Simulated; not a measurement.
# Sn2Se4Hg, r2SCAN: a self-consistent calculation at fixed positions

Program: an electronic-structure code (development build), plane waves with its own PAW datasets. The cell is a known structure type with other elements put in, then strained and with its atoms displaced. It was generated, and needn't be a real material.

## Input

Lengths are in Å, energies in eV and positions fractional. Keys for the starting density, mixing and convergence are left out.

```yaml
crystal:
  lattice:
    - [0.087256, 5.861817, 0.001005]
    - [6.055856, 0.087256, 0.05573]
    - [3.018996, 2.973589, -5.735454]
  atoms:
    - { symbol: Sn, position: [0.759281, 0.238992, 0.492803] }
    - { symbol: Se, position: [0.373708, 0.374057, 0.752433] }
    - { symbol: Se, position: [0.630782, 0.114104, 0.248668] }
    - { symbol: Se, position: [0.858797, 0.870781, 0.749552] }
    - { symbol: Se, position: [0.134214, 0.625413, 0.256475] }
    - { symbol: Sn, position: [0.526081, 0.498469, 0.973522] }
    - { symbol: Hg, position: [0.994942, 0.005428, 0.008585] }
kpoints:
  mp_grid: { grid: [4, 4, 3], shift: [0.0, 0.5, 0.5] }
magnetization:
  spin_polarized: false
scf:
  occupations: { method: fermi_dirac }
  lower_state_search: "off"
hamiltonian:
  pseudopotentials: { kind: paw }
  xc: r2scan
basis:
  ecutwfc: 500
```

## Result

- Free energy: -47817.7081 eV per cell, -6831.1012 eV per atom (its zero depends on the PAW datasets)
- Energy extrapolated to zero smearing: -47817.6504 eV per cell
- Valence electrons: 112
- k-points at the start of the run: 24
- Spin: not polarised

Electrons near each atom are the smooth valence density's integral over a sphere (radii in Å: Sn 1.40, Se 1.40, Hg 1.40). The spheres may overlap, only waves up to 11 Å⁻¹ are summed, and the values aren't ionic charges.

| Atom | Electrons |
|---|---|
| Sn 1 | 12.35 |
| Se 2 | 15.16 |
| Se 3 | 15.24 |
| Se 4 | 15.20 |
| Se 5 | 15.05 |
| Sn 6 | 12.37 |
| Hg 7 | 18.76 |

Long-wave Fourier components of the smooth valence density, as its integral over the cell times exp(-iG·r), in electrons:

| h k l | d, Å | Re | Im |
|---|---|---|---|
| 0 0 1 | 5.763 | 16.8 | 0.46 |
| 0 1 0 | 5.400 | 6.86 | -11.0 |
| 0 1 1 | 5.319 | 5.27 | 6.18 |
| 1 0 1 | 5.224 | 3.71 | -12.0 |
| 1 0 0 | 5.223 | 5.20 | 14.2 |
| 1 1 1 | 4.273 | 15.5 | -3.80 |
| 1 -1 0 | 4.150 | 15.2 | 3.62 |
| 1 1 0 | 3.454 | 30.5 | 46.0 |
| 1 1 2 | 3.412 | 31.7 | -46.0 |
| 1 -1 1 | 3.388 | 33.0 | 46.2 |
| 1 -1 -1 | 3.348 | 30.1 | -49.4 |
| 0 1 -1 | 3.271 | 4.44 | 10.3 |
| 0 1 2 | 3.217 | 5.47 | -14.9 |
| 1 0 2 | 3.213 | 6.56 | 5.83 |

This state isn't known to be the ground state.
